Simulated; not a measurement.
# CaMgC2O5, PBE: a self-consistent calculation at fixed positions

Program: an electronic-structure code (development build), plane waves with its own PAW datasets. The cell is a crystal's, with a point defect. It was generated, and needn't be a real material.

## Input

Lengths are in Å, energies in eV and positions fractional. Keys for the starting density, mixing and convergence are left out.

```yaml
crystal:
  lattice:
    - [2.394997, 4.036641, 0.077564]
    - [-2.399539, 4.039264, 0.048046]
    - [0.034079, -2.611958, 5.109339]
  atoms:
    - { symbol: Ca, position: [0.467896, 0.514052, 0.492474] }
    - { symbol: Mg, position: [0.973615, 0.010946, 0.999234] }
    - { symbol: C, position: [0.254377, 0.268294, 0.781203] }
    - { symbol: C, position: [0.725277, 0.758503, 0.212348] }
    - { symbol: O, position: [0.505278, 0.993696, 0.766685] }
    - { symbol: O, position: [0.242211, 0.494677, 0.768507] }
    - { symbol: O, position: [0.479512, 0.997167, 0.20463] }
    - { symbol: O, position: [0.746839, 0.492193, 0.206271] }
    - { symbol: O, position: [0.006809, 0.723506, 0.224866] }
kpoints:
  mp_grid: { grid: [5, 5, 4], shift: [0.0, 0.0, 0.5] }
magnetization:
  spin_polarized: false
scf:
  occupations: { method: fermi_dirac }
  lower_state_search: "off"
hamiltonian:
  pseudopotentials: { kind: paw }
  xc: pbe
basis:
  ecutwfc: 420
```

## Result

- Free energy: -7079.4983 eV per cell, -786.6109 eV per atom (its zero depends on the PAW datasets)
- Energy extrapolated to zero smearing: -7079.4983 eV per cell
- Valence electrons: 58
- k-points at the start of the run: 50
- Spin: not polarised

Electrons near each atom are the smooth valence density's integral over a sphere (radii in Å: Ca 1.40, Mg 1.40, C 1.06, O 0.95). The spheres may overlap, only waves up to 11 Å⁻¹ are summed, and the values aren't ionic charges.

| Atom | Electrons |
|---|---|
| Ca 1 | 8.68 |
| Mg 2 | 9.20 |
| C 3 | 6.33 |
| C 4 | 7.25 |
| O 5 | 6.04 |
| O 6 | 6.36 |
| O 7 | 6.21 |
| O 8 | 6.20 |
| O 9 | 6.15 |

Long-wave Fourier components of the smooth valence density, as its integral over the cell times exp(-iG·r), in electrons:

| h k l | d, Å | Re | Im |
|---|---|---|---|
| 0 0 1 | 5.149 | 7.20 | -5.23 |
| 1 0 0 | 4.007 | -4.23 | -0.93 |
| 0 1 0 | 3.990 | 0.01 | 4.74 |
| 1 1 -1 | 3.876 | 3.87 | 0.58 |
| 0 1 -1 | 3.631 | 4.23 | -1.22 |
| 1 1 0 | 3.624 | -1.42 | 5.50 |
| 1 0 -1 | 3.595 | -0.71 | 7.14 |
| 1 0 1 | 2.856 | 22.5 | -0.74 |
| 0 1 1 | 2.826 | 20.0 | 0.42 |
| 1 1 -2 | 2.748 | 26.0 | -4.58 |
| 0 0 2 | 2.575 | -10.5 | -3.34 |
| 1 1 1 | 2.491 | -5.07 | -0.68 |
| 0 1 -2 | 2.467 | 0.08 | -2.96 |
| 1 0 -2 | 2.441 | 1.19 | 1.22 |

This state isn't known to be the ground state.
